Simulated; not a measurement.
# Pr2Ge3Zn6, PBE: a self-consistent calculation at fixed positions

Program: an electronic-structure code (development build), plane waves with its own PAW datasets. The cell is strained, with displaced atoms. It was generated, and needn't be a real material.

## Input

Lengths are in Å, energies in eV and positions fractional. Keys for the starting density, mixing and convergence are left out.

```yaml
crystal:
  lattice:
    - [7.716679, 0.126853, 0.093917]
    - [-3.748482, 6.78384, -0.111993]
    - [0.050286, -0.040209, 4.002335]
  atoms:
    - { symbol: Pr, position: [0.330816, 0.690439, 0.037846] }
    - { symbol: Pr, position: [0.666305, 0.325924, 0.962351] }
    - { symbol: Ge, position: [0.367301, 2.1e-05, 0.450169] }
    - { symbol: Ge, position: [0.626341, 0.639198, 0.550373] }
    - { symbol: Ge, position: [0.971437, 0.391283, 0.458344] }
    - { symbol: Zn, position: [0.702595, 0.021814, 0.503584] }
    - { symbol: Zn, position: [0.278605, 0.310732, 0.480063] }
    - { symbol: Zn, position: [0.976481, 0.716661, 0.471971] }
    - { symbol: Zn, position: [0.241947, 0.002528, 0.988629] }
    - { symbol: Zn, position: [0.777878, 0.804634, 0.037899] }
    - { symbol: Zn, position: [0.981398, 0.188984, 0.001966] }
kpoints:
  mp_grid: { grid: [3, 3, 5], shift: [0.0, 0.5, 0.0] }
magnetization:
  spin_polarized: false
scf:
  occupations: { method: fermi_dirac }
  lower_state_search: "off"
hamiltonian:
  pseudopotentials: { kind: paw }
  xc: pbe
basis:
  ecutwfc: 420
```

## Result

- Free energy: -46669.4424 eV per cell, -4242.6766 eV per atom (its zero depends on the PAW datasets)
- Energy extrapolated to zero smearing: -46668.9783 eV per cell
- Valence electrons: 140
- k-points at the start of the run: 23
- Spin: not polarised

Electrons near each atom are the smooth valence density's integral over a sphere (radii in Å: Pr 1.40, Ge 1.40, Zn 1.40). The spheres may overlap, only waves up to 11 Å⁻¹ are summed, and the values aren't ionic charges.

| Atom | Electrons |
|---|---|
| Pr 1 | 10.47 |
| Pr 2 | 10.46 |
| Ge 3 | 13.43 |
| Ge 4 | 13.16 |
| Ge 5 | 13.13 |
| Zn 6 | 11.30 |
| Zn 7 | 11.08 |
| Zn 8 | 11.28 |
| Zn 9 | 11.68 |
| Zn 10 | 11.48 |
| Zn 11 | 11.31 |

Long-wave Fourier components of the smooth valence density, as the integral over the cell of the density times exp(-iG·r), in electrons:

| h k l | d, Å | Re | Im |
|---|---|---|---|
| 0 1 0 | 6.843 | 9.21 | 1.23 |
| 1 0 0 | 6.815 | 3.53 | 4.31 |
| 1 -1 0 | 6.626 | 0.35 | -0.34 |
| 0 0 1 | 4.001 | -16.9 | -7.27 |
| 1 1 0 | 3.984 | -16.8 | -18.2 |
| 1 -2 0 | 3.871 | -16.6 | -19.2 |
| 2 -1 0 | 3.856 | -18.9 | 15.1 |
| 0 1 -1 | 3.485 | 9.43 | 2.18 |
| 1 -1 1 | 3.474 | 6.01 | 6.13 |
| 1 0 1 | 3.469 | -1.55 | -6.70 |
| 1 0 -1 | 3.432 | 9.12 | 2.67 |
| 0 1 1 | 3.424 | 11.7 | -2.90 |
| 0 2 0 | 3.422 | -8.60 | 0.19 |
| 2 0 0 | 3.408 | -14.1 | 8.55 |

This state isn't known to be the ground state. Spin polarisation was switched off, and a magnetic state may lie much lower.
